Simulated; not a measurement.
# CsTa3O10Ca2, r2SCAN: a self-consistent calculation at fixed positions

Program: an electronic-structure code (development build), plane waves with its own PAW datasets. The cell matches entry 1522043 of the Crystallography Open Database, at 1.000 times its volume per atom.

## Input

Lengths are in Å, energies in eV and positions fractional. Keys for the starting density, mixing and convergence are left out.

```yaml
crystal:
  lattice:
    - [3.8659, 0.0, 0.0]
    - [0.0, 3.8659, 0.0]
    - [0.0, 0.0, 15.2538]
  atoms:
    - { symbol: Cs, position: [0.5, 0.5, 0.5] }
    - { symbol: Ta, position: [0.0, 0.0, 0.0] }
    - { symbol: Ta, position: [0.0, 0.0, 0.2788] }
    - { symbol: Ta, position: [0.0, 0.0, 0.7212] }
    - { symbol: O, position: [0.0, 0.5, 0.255] }
    - { symbol: O, position: [0.5, 0.0, 0.255] }
    - { symbol: O, position: [0.0, 0.5, 0.745] }
    - { symbol: O, position: [0.5, 0.0, 0.745] }
    - { symbol: O, position: [0.0, 0.0, 0.125] }
    - { symbol: O, position: [0.0, 0.0, 0.875] }
    - { symbol: O, position: [0.0, 0.0, 0.391] }
    - { symbol: O, position: [0.0, 0.0, 0.609] }
    - { symbol: Ca, position: [0.5, 0.5, 0.146] }
    - { symbol: Ca, position: [0.5, 0.5, 0.854] }
    - { symbol: O, position: [0.0, 0.5, 0.0] }
    - { symbol: O, position: [0.5, 0.0, 0.0] }
kpoints:
  mp_grid: { grid: [5, 5, 2], shift: [0.0, 0.0, 0.0] }
magnetization:
  spin_polarized: false
scf:
  occupations: { method: fermi_dirac }
  lower_state_search: "off"
hamiltonian:
  pseudopotentials: { kind: paw }
  xc: r2scan
basis:
  ecutwfc: 500
```

## Result

- Free energy: -44871.9592 eV per cell, -2804.4974 eV per atom (its zero depends on the PAW datasets)
- Energy extrapolated to zero smearing: -44871.9592 eV per cell
- Valence electrons: 128
- k-points at the start of the run: 12
- Spin: not polarised

Electrons near each atom are the smooth valence density's integral over a sphere (radii in Å: Cs 1.40, Ta 1.40, O 0.95, Ca 1.40). The spheres may overlap, only waves up to 11 Å⁻¹ are summed, and the values aren't ionic charges.

| Atom | Electrons |
|---|---|
| Cs 1 | 6.69 |
| Ta 2 | 12.45 |
| Ta 3 | 12.43 |
| Ta 4 | 12.43 |
| O 5 | 5.87 |
| O 6 | 5.87 |
| O 7 | 5.87 |
| O 8 | 5.87 |
| O 9 | 5.81 |
| O 10 | 5.81 |
| O 11 | 5.85 |
| O 12 | 5.85 |
| Ca 13 | 8.35 |
| Ca 14 | 8.35 |
| O 15 | 5.89 |
| O 16 | 5.89 |

Long-wave Fourier components of the smooth valence density, as its integral over the cell times exp(-iG·r), in electrons:

| h k l | d, Å | Re | Im |
|---|---|---|---|
| 0 0 1 | 15.254 | 21.6 | 0.00 |
| 0 0 2 | 7.627 | -16.3 | 0.00 |
| 0 0 3 | 5.085 | 10.0 | 0.00 |
| 0 1 0 | 3.866 | 27.3 | 0.00 |
| 1 0 0 | 3.866 | 27.3 | 0.00 |
| 0 0 4 | 3.813 | 23.9 | 0.00 |
| 0 1 1 | 3.747 | 0.75 | 0.00 |
| 0 1 -1 | 3.747 | 0.75 | 0.00 |
| 1 0 1 | 3.747 | 0.75 | 0.00 |
| 1 0 -1 | 3.747 | 0.75 | 0.00 |
| 0 1 2 | 3.448 | -4.99 | 0.00 |
| 0 1 -2 | 3.448 | -4.99 | 0.00 |
| 1 0 2 | 3.448 | -4.99 | 0.00 |
| 1 0 -2 | 3.448 | -4.99 | 0.00 |

This state isn't known to be the ground state.
